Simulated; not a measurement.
# C2BH5, HSE06: a self-consistent calculation at fixed positions

Program: an electronic-structure code (development build), plane waves with its own PAW datasets. The system is an isolated atom, molecule or cluster in a periodic box.

## Input

Lengths are in Å, energies in eV and positions fractional. Keys for the starting density, mixing and convergence are left out.

```yaml
crystal:
  lattice:
    - [9.55415, 0.0, 0.0]
    - [0.0, 11.327, 0.0]
    - [0.0, 0.0, 10.339486]
  atoms:
    - { symbol: C, position: [0.422237881, 0.384725155, 0.456422944] }
    - { symbol: B, position: [0.468582063, 0.491395958, 0.497175846] }
    - { symbol: C, position: [0.516116912, 0.613168089, 0.551750524] }
    - { symbol: H, position: [0.450479339, 0.364285379, 0.35142939] }
    - { symbol: H, position: [0.380316336, 0.320790985, 0.514692172] }
    - { symbol: H, position: [0.619683664, 0.645153056, 0.493199358] }
    - { symbol: H, position: [0.441214718, 0.679209015, 0.528566741] }
    - { symbol: H, position: [0.527382036, 0.615367249, 0.64857061] }
kpoints:
  mp_grid: { grid: [1, 1, 1], shift: [0, 0, 0] }
magnetization:
  spin_polarized: false
scf:
  occupations: { method: fixed }
hamiltonian:
  pseudopotentials: { kind: paw }
  xc: hse06
basis:
  ecutwfc: 420
```

## Result

- Free energy: -736.1296 eV per cell, -92.0162 eV per atom (its zero depends on the PAW datasets)
- Valence electrons: 16
- k-points at the start of the run: 1
- Spin: not polarised

Electrons near each atom are the smooth valence density's integral over a sphere (radii in Å: C 1.06, B 1.15, H 0.66). The spheres may overlap, only waves up to 11 Å⁻¹ are summed, and the values aren't ionic charges.

| Atom | Electrons |
|---|---|
| C 1 | 4.53 |
| B 2 | 3.47 |
| C 3 | 4.60 |
| H 4 | 0.78 |
| H 5 | 0.93 |
| H 6 | 0.73 |
| H 7 | 0.91 |
| H 8 | 0.97 |

Long-wave Fourier components of the smooth valence density, as its integral over the cell times exp(-iG·r), in electrons:

| h k l | d, Å | Re | Im |
|---|---|---|---|
| 0 1 0 | 11.327 | -11.4 | 0.33 |
| 0 0 1 | 10.339 | -14.2 | 0.31 |
| 1 0 0 | 9.554 | -13.9 | -2.46 |
| 0 1 1 | 7.636 | 7.60 | -0.53 |
| 0 1 -1 | 7.636 | 12.7 | -0.11 |
| 1 1 0 | 7.303 | 7.55 | 1.05 |
| 1 -1 0 | 7.303 | 12.5 | 2.34 |
| 1 0 1 | 7.017 | 11.4 | 1.78 |
| 1 0 -1 | 7.017 | 13.2 | 2.68 |
| 1 1 1 | 5.965 | -3.70 | -0.28 |
| 1 1 -1 | 5.965 | -9.65 | -1.61 |
| 1 -1 1 | 5.965 | -12.7 | -2.15 |
| 1 -1 -1 | 5.965 | -9.42 | -2.12 |
| 0 2 0 | 5.663 | 1.98 | -0.38 |

This state isn't known to be the ground state.
